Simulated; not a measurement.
# Bi2O9SrTa2, PBEsol: a self-consistent calculation at fixed positions

Program: an electronic-structure code (development build), plane waves with its own PAW datasets. The cell is disordered. It was generated, and needn't be a real material.

## Input

Lengths are in Å, energies in eV and positions fractional. Keys for the starting density, mixing and convergence are left out.

```yaml
crystal:
  lattice:
    - [6.078528, -0.567604, 0.574532]
    - [-0.033694, 4.775135, 1.462992]
    - [-0.759677, -1.545523, 6.400015]
  atoms:
    - { symbol: Bi, position: [0.778162, 0.537093, 0.033525] }
    - { symbol: Bi, position: [0.470208, 0.763026, 0.294406] }
    - { symbol: O, position: [0.918332, 0.662923, 0.662701] }
    - { symbol: O, position: [0.126326, 0.614971, 0.174275] }
    - { symbol: O, position: [0.194541, 0.956723, 0.092386] }
    - { symbol: Sr, position: [0.23326, 0.390749, 0.842575] }
    - { symbol: O, position: [0.47625, 0.310342, 0.495739] }
    - { symbol: O, position: [0.725835, 0.125042, 0.221853] }
    - { symbol: O, position: [0.91994, 0.741224, 0.328899] }
    - { symbol: O, position: [0.743084, 0.450906, 0.409827] }
    - { symbol: O, position: [0.644995, 0.423138, 0.714052] }
    - { symbol: O, position: [0.16085, 0.725899, 0.506027] }
    - { symbol: Ta, position: [0.085938, 0.196104, 0.391266] }
    - { symbol: Ta, position: [0.589381, 0.921542, 0.71835] }
kpoints:
  mp_grid: { grid: [3, 4, 3], shift: [0.5, 0.0, 0.0] }
magnetization:
  spin_polarized: false
scf:
  occupations: { method: gaussian, width: 0.049 }
  lower_state_search: "off"
hamiltonian:
  pseudopotentials: { kind: paw }
  xc: pbesol
basis:
  ecutwfc: 420
```

## Result

- Free energy: -52609.1264 eV per cell, -3757.7947 eV per atom (its zero depends on the PAW datasets)
- Energy extrapolated to zero smearing: -52609.1202 eV per cell
- Valence electrons: 120
- k-points at the start of the run: 19
- Spin: not polarised

Electrons near each atom are the smooth valence density's integral over a sphere (radii in Å: Bi 1.40, O 0.95, Sr 1.40, Ta 1.40). The spheres may overlap, only waves up to 11 Å⁻¹ are summed, and the values aren't ionic charges.

| Atom | Electrons |
|---|---|
| Bi 1 | 12.85 |
| Bi 2 | 12.81 |
| O 3 | 5.38 |
| O 4 | 5.55 |
| O 5 | 5.46 |
| Sr 6 | 8.10 |
| O 7 | 5.45 |
| O 8 | 5.47 |
| O 9 | 5.44 |
| O 10 | 5.42 |
| O 11 | 5.47 |
| O 12 | 5.45 |
| Ta 13 | 10.58 |
| Ta 14 | 10.71 |

Long-wave Fourier components of the smooth valence density, as the integral over the cell of the density times exp(-iG·r), in electrons:

| h k l | d, Å | Re | Im |
|---|---|---|---|
| 0 0 1 | 6.615 | -11.7 | -15.6 |
| 1 0 0 | 6.118 | -0.67 | 8.45 |
| 0 1 0 | 4.974 | -14.6 | 12.3 |
| 1 0 1 | 4.497 | -1.25 | -5.93 |
| 1 0 -1 | 4.486 | 6.32 | 10.8 |
| 0 1 1 | 4.097 | 2.31 | -2.21 |
| 1 -1 0 | 3.994 | -5.59 | -9.73 |
| 0 1 -1 | 3.864 | -9.89 | 5.52 |
| 1 1 0 | 3.737 | -6.82 | -8.72 |
| 1 -1 -1 | 3.493 | -3.80 | -6.22 |
| 1 -1 1 | 3.350 | 0.82 | 2.98 |
| 1 1 1 | 3.322 | -15.2 | -16.2 |
| 0 0 2 | 3.308 | -9.40 | 1.85 |
| 1 1 -1 | 3.190 | 6.57 | 5.79 |

This state isn't known to be the ground state.
